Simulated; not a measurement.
# Cm2As2, a composed functional: a self-consistent calculation at fixed positions

Program: an electronic-structure code (development build), plane waves with its own PAW datasets. The cell is strained, with displaced atoms. It was generated, and needn't be a real material.

## Input

Lengths are in Å, energies in eV and positions fractional. Keys for the starting density, mixing and convergence are left out.

```yaml
crystal:
  lattice:
    - [-2.781426, 6.083118, 2.89235]
    - [3.002278, 0.07026, 2.972683]
    - [2.997189, 3.111767, 0.075349]
  atoms:
    - { symbol: Cm, position: [0.252317, 0.868043, 0.416955], spin: 7.0 }
    - { symbol: Cm, position: [0.737749, 0.242749, 0.470362], spin: 7.0 }
    - { symbol: As, position: [0.985425, 0.036497, 0.984034], spin: 0.0 }
    - { symbol: As, position: [0.5235, 0.543925, 0.950807], spin: 0.0 }
kpoints:
  mp_grid: { grid: [2, 3, 3], shift: [0, 0, 0] }
magnetization:
  spin_polarized: true
scf:
  occupations: { method: fermi_dirac, width: 0.0904 }
hamiltonian:
  pseudopotentials: { kind: paw }
  xc:
    exchange: pbe
    correlation: pbe
    exx: { coeff: 0.348, omega: 0.235 }
basis:
  ecutwfc: 420
```

## Result

The hybrid ran on the mesh above. Its free energy and density were then corrected to a 3×5×5 mesh, by adding the change that a PBE run showed between the two meshes.

- Free energy: -42103.9335 eV per cell, -10525.9834 eV per atom (its zero depends on the PAW datasets)
- Valence electrons: 66
- k-points at the start of the run: 10
- Spin: collinear
- Total spin moment of the cell: about 14.1 μB

Electrons near each atom are the smooth valence density's integral over a sphere (radii in Å: Cm 1.40, As 1.40). The spheres may overlap, only waves up to 11 Å⁻¹ are summed, and the values aren't ionic charges. The spin moments are the program's own, from other spheres that don't overlap.

| Atom | Electrons | Spin moment, μB |
|---|---|---|
| Cm 1 | 15.24 | 6.81 |
| Cm 2 | 15.37 | 6.70 |
| As 3 | 14.26 | -0.16 |
| As 4 | 14.38 | -0.14 |

Long-wave Fourier components of the smooth valence density, as its integral over the cell times exp(-iG·r), in electrons:

| h k l | d, Å | Re | Im |
|---|---|---|---|
| 1 0 0 | 6.715 | -1.30 | 3.28 |
| 1 0 1 | 3.668 | -2.64 | -0.73 |
| 0 1 1 | 3.633 | -5.18 | -1.85 |
| 0 1 0 | 3.549 | 8.13 | -2.42 |
| 1 1 1 | 3.529 | 1.10 | -2.52 |
| 1 -1 0 | 3.423 | 2.57 | -2.62 |
| 0 0 1 | 3.409 | 1.56 | -2.91 |
| 2 0 0 | 3.357 | 0.08 | -2.52 |
| 2 0 1 | 3.058 | 37.9 | 10.8 |
| 1 -1 -1 | 2.942 | 37.9 | 0.85 |
| 1 1 0 | 2.913 | 34.7 | -10.6 |
| 2 1 1 | 2.783 | 5.82 | 3.33 |
| 2 -1 0 | 2.715 | -5.53 | 1.90 |
| 1 0 -1 | 2.653 | 4.30 | 2.86 |

This state isn't known to be the ground state. An open f shell has many self-consistent states, and a run often ends in a higher one.
